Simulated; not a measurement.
# Cd3Zr, r2SCAN: a self-consistent calculation at fixed positions

Program: an electronic-structure code (development build), plane waves with its own PAW datasets. The cell is strained, with displaced atoms. It was generated, and needn't be a real material.

## Input

Lengths are in Å, energies in eV and positions fractional. Keys for the starting density, mixing and convergence are left out.

```yaml
crystal:
  lattice:
    - [4.640997, 0.00946, 0.094291]
    - [0.00946, 4.615996, 0.011863]
    - [0.091983, 0.011573, 4.187099]
  atoms:
    - { symbol: Cd, position: [0.007791, 0.488306, 0.503846] }
    - { symbol: Cd, position: [0.498779, 0.944871, 0.522981] }
    - { symbol: Cd, position: [0.476588, 0.506436, 0.036535] }
    - { symbol: Zr, position: [0.9709, 0.021036, 0.982486] }
kpoints:
  mp_grid: { grid: [4, 4, 4], shift: [0.0, 0.5, 0.5] }
magnetization:
  spin_polarized: false
scf:
  occupations: { method: fermi_dirac }
  lower_state_search: "off"
hamiltonian:
  pseudopotentials: { kind: paw }
  xc: r2scan
basis:
  ecutwfc: 500
```

## Result

- Free energy: -28999.7669 eV per cell, -7249.9417 eV per atom (its zero depends on the PAW datasets)
- Energy extrapolated to zero smearing: -28999.7253 eV per cell
- Valence electrons: 72
- k-points at the start of the run: 32
- Spin: not polarised

Electrons near each atom are the smooth valence density's integral over a sphere (radii in Å: Cd 1.40, Zr 1.40). The spheres may overlap, only waves up to 11 Å⁻¹ are summed, and the values aren't ionic charges.

| Atom | Electrons |
|---|---|
| Cd 1 | 18.83 |
| Cd 2 | 18.83 |
| Cd 3 | 18.79 |
| Zr 4 | 9.81 |

Long-wave Fourier components of the smooth valence density, as the integral over the cell of the density times exp(-iG·r), in electrons:

| h k l | d, Å | Re | Im |
|---|---|---|---|
| 1 0 0 | 4.638 | -8.04 | -1.81 |
| 0 1 0 | 4.616 | -9.08 | 3.95 |
| 0 0 1 | 4.184 | -8.40 | -0.06 |
| 1 1 0 | 3.278 | -7.07 | -3.45 |
| 1 -1 0 | 3.265 | -7.51 | 11.1 |
| 1 0 1 | 3.174 | -8.15 | 2.06 |
| 0 1 1 | 3.108 | -7.05 | 1.48 |
| 0 1 -1 | 3.092 | -6.19 | -9.16 |
| 1 0 -1 | 3.043 | -6.99 | -2.19 |
| 1 1 1 | 2.624 | 40.9 | 1.82 |
| 1 -1 1 | 2.607 | 39.2 | -5.93 |
| 1 -1 -1 | 2.542 | 38.7 | 2.30 |
| 1 1 -1 | 2.539 | 38.0 | 9.86 |
| 2 0 0 | 2.319 | 35.9 | 3.73 |

This state isn't known to be the ground state.
